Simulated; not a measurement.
# F6KTlCs2, r2SCAN: a self-consistent calculation at fixed positions

Program: an electronic-structure code (development build), plane waves with its own PAW datasets. The cell is a known structure type with other elements put in, at an estimated volume. It was generated, and needn't be a real material.

## Input

Lengths are in Å, energies in eV and positions fractional. Keys for the starting density, mixing and convergence are left out.

```yaml
crystal:
  lattice:
    - [0.0, 4.705978, 4.705978]
    - [4.705978, 0.0, 4.705978]
    - [4.705978, 4.705978, 0.0]
  atoms:
    - { symbol: F, position: [0.77, 0.23, 0.23] }
    - { symbol: F, position: [0.23, 0.77, 0.23] }
    - { symbol: F, position: [0.23, 0.77, 0.77] }
    - { symbol: F, position: [0.77, 0.23, 0.77] }
    - { symbol: F, position: [0.23, 0.23, 0.77] }
    - { symbol: F, position: [0.77, 0.77, 0.23] }
    - { symbol: K, position: [0.5, 0.5, 0.5] }
    - { symbol: Tl, position: [0.0, 0.0, 0.0] }
    - { symbol: Cs, position: [0.25, 0.25, 0.25] }
    - { symbol: Cs, position: [0.75, 0.75, 0.75] }
kpoints:
  mp_grid: { grid: [4, 4, 4], shift: [0.0, 0.0, 0.0] }
magnetization:
  spin_polarized: false
scf:
  occupations: { method: gaussian, width: 0.2213 }
  lower_state_search: "off"
hamiltonian:
  pseudopotentials: { kind: paw }
  xc: r2scan
basis:
  ecutwfc: 500
```

## Result

- Free energy: -29240.9189 eV per cell, -2924.0919 eV per atom (its zero depends on the PAW datasets)
- Energy extrapolated to zero smearing: -29240.9189 eV per cell
- Valence electrons: 82
- k-points at the start of the run: 8
- Spin: not polarised

Electrons near each atom are the smooth valence density's integral over a sphere (radii in Å: F 0.96, K 1.40, Tl 1.40, Cs 1.40). The spheres may overlap, only waves up to 11 Å⁻¹ are summed, and the values aren't ionic charges.

| Atom | Electrons |
|---|---|
| F 1 | 6.71 |
| F 2 | 6.71 |
| F 3 | 6.71 |
| F 4 | 6.71 |
| F 5 | 6.71 |
| F 6 | 6.71 |
| K 7 | 7.90 |
| Tl 8 | 11.27 |
| Cs 9 | 6.67 |
| Cs 10 | 6.67 |

Long-wave Fourier components of the smooth valence density, as its integral over the cell times exp(-iG·r), in electrons:

| h k l | d, Å | Re | Im |
|---|---|---|---|
| 0 0 1 | 5.434 | 7.95 | 0.00 |
| 0 1 0 | 5.434 | 7.95 | 0.00 |
| 1 0 0 | 5.434 | 7.95 | 0.00 |
| 1 1 1 | 5.434 | 7.95 | 0.00 |
| 0 1 1 | 4.706 | 18.7 | 0.00 |
| 1 0 1 | 4.706 | 18.7 | 0.00 |
| 1 1 0 | 4.706 | 18.7 | 0.00 |
| 0 1 -1 | 3.328 | 9.36 | 0.00 |
| 1 0 -1 | 3.328 | 9.36 | 0.00 |
| 1 1 2 | 3.328 | 9.36 | 0.00 |
| 1 2 1 | 3.328 | 9.36 | 0.00 |
| 1 -1 0 | 3.328 | 9.36 | 0.00 |
| 2 1 1 | 3.328 | 9.36 | 0.00 |
| 1 1 -1 | 2.838 | 0.42 | 0.00 |

This state isn't known to be the ground state.
